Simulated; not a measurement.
# O6Nb2Co2, a composed functional: a self-consistent calculation at fixed positions

Program: an electronic-structure code (development build), plane waves with its own PAW datasets. The cell is a known structure type with other elements put in, at an estimated volume. It was generated, and needn't be a real material.

## Input

Lengths are in Å, energies in eV and positions fractional. Keys for the starting density, mixing and convergence are left out.

```yaml
crystal:
  lattice:
    - [2.380701, -4.589894, 0.0]
    - [0.0, 2.912358, -4.272353]
    - [3.234218, 4.589894, 0.0]
  atoms:
    - { symbol: O, position: [0.49, 0.72, 0.64] }
    - { symbol: O, position: [0.28, 0.13, 0.64] }
    - { symbol: O, position: [0.87, 0.51, 0.64] }
    - { symbol: O, position: [0.51, 0.28, 0.36] }
    - { symbol: O, position: [0.72, 0.87, 0.36] }
    - { symbol: O, position: [0.13, 0.49, 0.36] }
    - { symbol: Nb, position: [0.151, 0.849, 0.453] }
    - { symbol: Nb, position: [0.849, 0.151, 0.547] }
    - { symbol: Co, position: [0.35, 0.65, 0.05] }
    - { symbol: Co, position: [0.65, 0.35, 0.95] }
kpoints:
  mp_grid: { grid: [4, 4, 4], shift: [0.0, 0.0, 0.0] }
magnetization:
  spin_polarized: false
scf:
  occupations: { method: fermi_dirac }
  lower_state_search: "off"
hamiltonian:
  pseudopotentials: { kind: paw }
  xc: { exchange: { b88: 0.63, slater: 0.37 }, correlation: pbe }
basis:
  ecutwfc: 420
```

## Result

- Free energy: -22558.4062 eV per cell, -2255.8406 eV per atom (its zero depends on the PAW datasets)
- Energy extrapolated to zero smearing: -22558.1480 eV per cell
- Valence electrons: 96
- k-points at the start of the run: 14
- Spin: not polarised

Electrons near each atom are the smooth valence density's integral over a sphere (radii in Å: O 0.95, Nb 1.40, Co 1.39). The spheres may overlap, only waves up to 11 Å⁻¹ are summed, and the values aren't ionic charges.

| Atom | Electrons |
|---|---|
| O 1 | 5.77 |
| O 2 | 5.77 |
| O 3 | 5.77 |
| O 4 | 5.77 |
| O 5 | 5.77 |
| O 6 | 5.77 |
| Nb 7 | 12.60 |
| Nb 8 | 12.60 |
| Co 9 | 16.25 |
| Co 10 | 16.25 |

Long-wave Fourier components of the smooth valence density, as its integral over the cell times exp(-iG·r), in electrons:

| h k l | d, Å | Re | Im |
|---|---|---|---|
| 0 0 1 | 4.756 | -10.6 | 0.00 |
| 0 1 0 | 4.272 | -11.7 | 0.00 |
| 1 -1 -1 | 4.272 | -11.7 | 0.00 |
| 1 0 0 | 4.272 | -11.7 | 0.00 |
| 0 1 1 | 3.792 | -13.3 | 0.00 |
| 1 -1 0 | 3.792 | -13.3 | 0.00 |
| 1 0 -1 | 3.792 | -13.3 | 0.00 |
| 0 1 -1 | 2.790 | -24.6 | 0.00 |
| 1 0 1 | 2.790 | -24.6 | 0.00 |
| 1 -1 -2 | 2.790 | -24.6 | 0.00 |
| 1 -2 -1 | 2.585 | 23.7 | 0.00 |
| 1 1 0 | 2.585 | 23.7 | 0.00 |
| 2 -1 -1 | 2.585 | 23.7 | 0.00 |
| 0 1 2 | 2.406 | 3.47 | 0.00 |

This state isn't known to be the ground state.
